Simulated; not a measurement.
# CsHgCo3, a composed functional: a self-consistent calculation at fixed positions

Program: an electronic-structure code (development build), plane waves with its own PAW datasets. The cell is disordered. It was generated, and needn't be a real material.

## Input

Lengths are in Å, energies in eV and positions fractional. Keys for the starting density, mixing and convergence are left out.

```yaml
crystal:
  lattice:
    - [4.916896, 0.646519, -0.77641]
    - [0.284712, 4.334334, 1.199796]
    - [0.049586, -0.988628, 5.152712]
  atoms:
    - { symbol: Cs, position: [0.504421, 0.046485, 0.934492] }
    - { symbol: Hg, position: [0.205972, 0.589645, 0.50008] }
    - { symbol: Co, position: [0.970521, 0.452819, 0.042145] }
    - { symbol: Co, position: [0.978304, 0.130521, 0.451205] }
    - { symbol: Co, position: [0.710089, 0.605502, 0.539554] }
kpoints:
  mp_grid: { grid: [4, 4, 4], shift: [0.0, 0.5, 0.5] }
magnetization:
  spin_polarized: false
scf:
  occupations: { method: fermi_dirac, width: 0.0394 }
  lower_state_search: "off"
hamiltonian:
  pseudopotentials: { kind: paw }
  xc: { exchange: r2scan, correlation: pbesol }
basis:
  ecutwfc: 500
```

## Result

- Free energy: -34936.8744 eV per cell, -6987.3749 eV per atom (its zero depends on the PAW datasets)
- Energy extrapolated to zero smearing: -34936.8500 eV per cell
- Valence electrons: 80
- k-points at the start of the run: 32
- Spin: not polarised

Electrons near each atom are the smooth valence density's integral over a sphere (radii in Å: Cs 1.40, Hg 1.40, Co 1.39). The spheres may overlap, only waves up to 11 Å⁻¹ are summed, and the values aren't ionic charges.

| Atom | Electrons |
|---|---|
| Cs 1 | 6.76 |
| Hg 2 | 18.88 |
| Co 3 | 16.20 |
| Co 4 | 16.44 |
| Co 5 | 16.42 |

Long-wave Fourier components of the smooth valence density, as its integral over the cell times exp(-iG·r), in electrons:

| h k l | d, Å | Re | Im |
|---|---|---|---|
| 0 0 1 | 5.143 | -25.9 | -2.47 |
| 1 0 0 | 4.885 | 24.7 | 3.67 |
| 0 1 0 | 4.433 | -24.0 | 0.93 |
| 1 0 -1 | 3.913 | -2.62 | 12.5 |
| 1 1 0 | 3.582 | -6.75 | -12.6 |
| 0 1 1 | 3.552 | -1.22 | -11.6 |
| 1 0 1 | 3.259 | -5.63 | -8.25 |
| 0 1 -1 | 3.192 | 9.07 | -9.51 |
| 1 -1 0 | 3.048 | -7.68 | 11.6 |
| 1 1 -1 | 3.005 | -19.9 | 4.41 |
| 1 1 1 | 2.878 | -22.0 | -0.22 |
| 1 -1 -1 | 2.868 | -27.0 | -12.0 |
| 0 0 2 | 2.572 | 41.7 | -3.33 |
| 1 0 -2 | 2.467 | 12.5 | 1.94 |

This state isn't known to be the ground state.
